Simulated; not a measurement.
# AlP, PBEsol with spin-orbit coupling: a self-consistent calculation at fixed positions

Program: an electronic-structure code (development build), plane waves with its own PAW datasets. The cell matches entry 1011301 of the Crystallography Open Database, at 1.047 times its volume per atom.

## Input

Lengths are in Å, energies in eV and positions fractional. Keys for the starting density, mixing and convergence are left out.

```yaml
crystal:
  lattice:
    - [0.0, 2.75209305, 2.75209305]
    - [2.75209305, 0.0, 2.75209305]
    - [2.75209305, 2.75209305, 0.0]
  atoms:
    - { symbol: Al, position: [0.0, 0.0, 0.0] }
    - { symbol: P, position: [0.25, 0.25, 0.25] }
kpoints:
  mp_grid: { grid: [6, 6, 6], shift: [0.0, 0.0, 0.0] }
magnetization:
  noncollinear: true
  spin_orbit: true
scf:
  occupations: { method: fermi_dirac, width: 0.0354 }
hamiltonian:
  pseudopotentials: { kind: paw_fr }
  xc: pbesol
basis:
  ecutwfc: 420
```

## Result

- Free energy: -1265.7227 eV per cell, -632.8613 eV per atom (its zero depends on the PAW datasets)
- Energy extrapolated to zero smearing: -1265.7227 eV per cell
- Valence electrons: 8
- k-points at the start of the run: 16
- Spin: spinor wavefunctions, with every site's spin moment under 0.01 μB

Electrons near each atom are the smooth valence density's integral over a sphere (radii in Å: Al 1.40, P 1.39). The spheres may overlap, only waves up to 11 Å⁻¹ are summed, and the values aren't ionic charges.

| Atom | Electrons |
|---|---|
| Al 1 | 2.27 |
| P 2 | 4.72 |

Long-wave Fourier components of the smooth valence density, as its integral over the cell times exp(-iG·r), in electrons:

| h k l | d, Å | Re | Im |
|---|---|---|---|
| 0 0 1 | 3.178 | 0.60 | -2.09 |
| 0 1 0 | 3.178 | 0.60 | -2.09 |
| 1 0 0 | 3.178 | 0.60 | -2.09 |
| 1 1 1 | 3.178 | 0.60 | 2.09 |
| 0 1 1 | 2.752 | -1.15 | 0.00 |
| 1 0 1 | 2.752 | -1.15 | 0.00 |
| 1 1 0 | 2.752 | -1.15 | 0.00 |
| 1 2 1 | 1.946 | 0.11 | 0.00 |
| 2 1 1 | 1.946 | 0.11 | 0.00 |
| 0 1 -1 | 1.946 | 0.11 | 0.00 |
| 1 0 -1 | 1.946 | 0.11 | 0.00 |
| 1 1 2 | 1.946 | 0.11 | 0.00 |
| 1 -1 0 | 1.946 | 0.11 | 0.00 |
| 0 1 2 | 1.660 | -0.20 | -0.15 |

This state isn't known to be the ground state.
